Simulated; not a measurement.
# Pd2SnTm, PBE: a self-consistent calculation at fixed positions

Program: an electronic-structure code (development build), plane waves with its own PAW datasets. The cell is strained, with displaced atoms. It was generated, and needn't be a real material.

## Input

Lengths are in Å, energies in eV and positions fractional. Keys for the starting density, mixing and convergence are left out.

```yaml
crystal:
  lattice:
    - [0.006838, 3.289795, 3.288092]
    - [3.273796, 0.041827, 3.253103]
    - [3.291958, 3.272968, 0.023665]
  atoms:
    - { symbol: Pd, position: [0.234548, 0.301956, 0.239942] }
    - { symbol: Pd, position: [0.767459, 0.818909, 0.712874] }
    - { symbol: Sn, position: [0.023246, 0.929314, 0.039445] }
    - { symbol: Tm, position: [0.534964, 0.4895, 0.515789] }
kpoints:
  mp_grid: { grid: [5, 5, 5], shift: [0.5, 0.0, 0.5] }
magnetization:
  spin_polarized: false
scf:
  occupations: { method: fermi_dirac }
  lower_state_search: "off"
hamiltonian:
  pseudopotentials: { kind: paw }
  xc: pbe
basis:
  ecutwfc: 420
```

## Result

- Free energy: -32882.7541 eV per cell, -8220.6885 eV per atom (its zero depends on the PAW datasets)
- Energy extrapolated to zero smearing: -32882.5425 eV per cell
- Valence electrons: 73
- k-points at the start of the run: 63
- Spin: not polarised

Electrons near each atom are the smooth valence density's integral over a sphere (radii in Å: Pd 1.40, Sn 1.40, Tm 1.40). The spheres may overlap, only waves up to 11 Å⁻¹ are summed, and the values aren't ionic charges.

| Atom | Electrons |
|---|---|
| Pd 1 | 17.60 |
| Pd 2 | 17.53 |
| Sn 3 | 12.60 |
| Tm 4 | 21.19 |

Long-wave Fourier components of the smooth valence density, as its integral over the cell times exp(-iG·r), in electrons:

| h k l | d, Å | Re | Im |
|---|---|---|---|
| 1 1 1 | 3.799 | -9.39 | 5.40 |
| 1 0 0 | 3.789 | -4.89 | 2.44 |
| 0 0 1 | 3.763 | -10.5 | -0.96 |
| 0 1 0 | 3.735 | -7.61 | 2.43 |
| 0 1 1 | 3.279 | 0.91 | 6.92 |
| 1 0 1 | 3.260 | -0.82 | -12.1 |
| 1 1 0 | 3.258 | 1.96 | 9.33 |
| 2 1 1 | 2.326 | 35.4 | -11.0 |
| 1 1 2 | 2.321 | 36.6 | -7.41 |
| 1 0 -1 | 2.316 | 36.8 | -3.69 |
| 1 2 1 | 2.307 | 32.9 | -9.86 |
| 1 -1 0 | 2.303 | 34.4 | -0.57 |
| 0 1 -1 | 2.284 | 32.7 | -2.84 |
| 1 2 2 | 1.981 | -5.57 | 4.25 |

This state isn't known to be the ground state.
